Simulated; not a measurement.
# Ge4Cu2Fe4, BLYP: a self-consistent calculation at fixed positions

Program: an electronic-structure code (development build), plane waves with its own PAW datasets. The cell is a slab in vacuum. It was generated, and needn't be a real material.

## Input

Lengths are in Å, energies in eV and positions fractional. Keys for the starting density, mixing and convergence are left out.

```yaml
crystal:
  lattice:
    - [6.85102, 0.0, 0.0]
    - [0.012632, 5.007001, 0.0]
    - [0.0, 0.0, 19.16516976]
  atoms:
    - { symbol: Ge, position: [0.822858, 0.17314, 0.4580603] }
    - { symbol: Ge, position: [0.204001, 0.722298, 0.4435129] }
    - { symbol: Cu, position: [0.01768, 0.99651, 0.53802832] }
    - { symbol: Cu, position: [0.038813, 0.489653, 0.54296008] }
    - { symbol: Fe, position: [0.150635, 0.245328, 0.45171072] }
    - { symbol: Fe, position: [0.845035, 0.766791, 0.45706347] }
    - { symbol: Fe, position: [0.524277, 0.982832, 0.44773104] }
    - { symbol: Fe, position: [0.496933, 0.513325, 0.45629803] }
    - { symbol: Ge, position: [0.385544, 0.177989, 0.54537062] }
    - { symbol: Ge, position: [0.632764, 0.713545, 0.5564871] }
kpoints:
  mp_grid: { grid: [3, 4, 1], shift: [0.5, 0.5, 0.0] }
magnetization:
  spin_polarized: false
scf:
  occupations: { method: fermi_dirac, width: 0.0984 }
  lower_state_search: "off"
hamiltonian:
  pseudopotentials: { kind: paw }
  xc: blyp
efield:
  axis: 3
  dipole_correction: true
basis:
  ecutwfc: 420
```

## Result

- Free energy: -48434.9551 eV per cell, -4843.4955 eV per atom (its zero depends on the PAW datasets)
- Energy extrapolated to zero smearing: -48434.7433 eV per cell
- Valence electrons: 158
- k-points at the start of the run: 6
- Spin: not polarised

Electrons near each atom are the smooth valence density's integral over a sphere (radii in Å: Ge 1.40, Cu 1.40, Fe 1.40). The spheres may overlap, only waves up to 11 Å⁻¹ are summed, and the values aren't ionic charges.

| Atom | Electrons |
|---|---|
| Ge 1 | 13.67 |
| Ge 2 | 13.21 |
| Cu 3 | 18.98 |
| Cu 4 | 18.64 |
| Fe 5 | 15.99 |
| Fe 6 | 16.21 |
| Fe 7 | 15.96 |
| Fe 8 | 15.84 |
| Ge 9 | 12.98 |
| Ge 10 | 12.86 |

Long-wave Fourier components of the smooth valence density, as its integral over the cell times exp(-iG·r), in electrons:

| h k l | d, Å | Re | Im |
|---|---|---|---|
| 0 0 1 | 19.165 | -150 | -8.60 |
| 0 0 2 | 9.583 | 126 | 15.7 |
| 1 0 0 | 6.851 | 13.6 | -3.82 |
| 1 0 1 | 6.451 | -13.9 | 7.77 |
| 1 0 -1 | 6.451 | -13.4 | -0.81 |
| 0 0 3 | 6.388 | -92.5 | -20.3 |
| 1 0 2 | 5.573 | 13.5 | -10.9 |
| 1 0 -2 | 5.573 | 13.5 | 5.87 |
| 0 1 0 | 5.007 | 7.92 | 3.96 |
| 0 1 1 | 4.844 | -6.74 | -5.21 |
| 0 1 -1 | 4.844 | -8.42 | -1.42 |
| 0 0 4 | 4.791 | 53.5 | 21.9 |
| 1 0 3 | 4.672 | -12.0 | 13.2 |
| 1 0 -3 | 4.672 | -14.0 | -10.9 |

This state isn't known to be the ground state.
